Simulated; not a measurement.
# H2SeLu2Mg2, r2SCAN: a self-consistent calculation at fixed positions

Program: an electronic-structure code (development build), plane waves with its own PAW datasets. The cell is a stack of two films. It was generated, and needn't be a real material.

## Input

Lengths are in Å, energies in eV and positions fractional. Keys for the starting density, mixing and convergence are left out.

```yaml
crystal:
  lattice:
    - [3.868891, -0.022348, 0.034784]
    - [-0.022348, 3.999651, -0.03428]
    - [0.087608, -0.086338, 10.128228]
  atoms:
    - { symbol: H, position: [0.354486, 0.37364, 0.269421] }
    - { symbol: H, position: [0.851284, 0.928413, 0.259778] }
    - { symbol: Se, position: [0.339316, 0.913578, 0.084819] }
    - { symbol: Lu, position: [0.167884, 0.202317, 0.607193] }
    - { symbol: Lu, position: [0.189643, 0.216585, 0.922791] }
    - { symbol: Mg, position: [0.665212, 0.72639, 0.446245] }
    - { symbol: Mg, position: [0.659104, 0.696185, 0.766937] }
kpoints:
  mp_grid: { grid: [5, 5, 2], shift: [0.0, 0.0, 0.0] }
magnetization:
  spin_polarized: false
scf:
  occupations: { method: fermi_dirac }
  lower_state_search: "off"
hamiltonian:
  pseudopotentials: { kind: paw }
  xc: r2scan
total_charge: 1
basis:
  ecutwfc: 500
```

## Result

- Free energy: -38853.3377 eV per cell, -5550.4768 eV per atom (its zero depends on the PAW datasets)
- Energy extrapolated to zero smearing: -38853.2806 eV per cell
- Valence electrons: 87
- k-points at the start of the run: 26
- Spin: not polarised

Electrons near each atom are the smooth valence density's integral over a sphere (radii in Å: H 0.66, Se 1.40, Lu 1.40, Mg 1.40). The spheres may overlap, only waves up to 11 Å⁻¹ are summed, and the values aren't ionic charges.

| Atom | Electrons |
|---|---|
| H 1 | 0.44 |
| H 2 | 0.47 |
| Se 3 | 15.21 |
| Lu 4 | 22.69 |
| Lu 5 | 23.20 |
| Mg 6 | 8.73 |
| Mg 7 | 8.91 |

Long-wave Fourier components of the smooth valence density, as its integral over the cell times exp(-iG·r), in electrons:

| h k l | d, Å | Re | Im |
|---|---|---|---|
| 0 0 1 | 10.126 | 7.59 | 22.6 |
| 0 0 2 | 5.063 | 19.8 | -7.87 |
| 0 1 0 | 3.999 | 17.2 | -16.3 |
| 1 0 0 | 3.868 | 1.82 | -32.2 |
| 0 1 -1 | 3.741 | -9.19 | -0.94 |
| 0 1 1 | 3.698 | 27.4 | -5.48 |
| 1 0 1 | 3.635 | 5.64 | -7.76 |
| 1 0 -1 | 3.593 | -12.4 | -26.5 |
| 0 0 3 | 3.375 | 4.03 | 10.9 |
| 0 1 -2 | 3.164 | 12.2 | 0.12 |
| 0 1 2 | 3.113 | 6.60 | -22.9 |
| 1 0 2 | 3.100 | -11.0 | -19.3 |
| 1 0 -2 | 3.048 | 17.9 | -17.2 |
| 1 -1 0 | 2.796 | 37.0 | 6.05 |

This state isn't known to be the ground state.
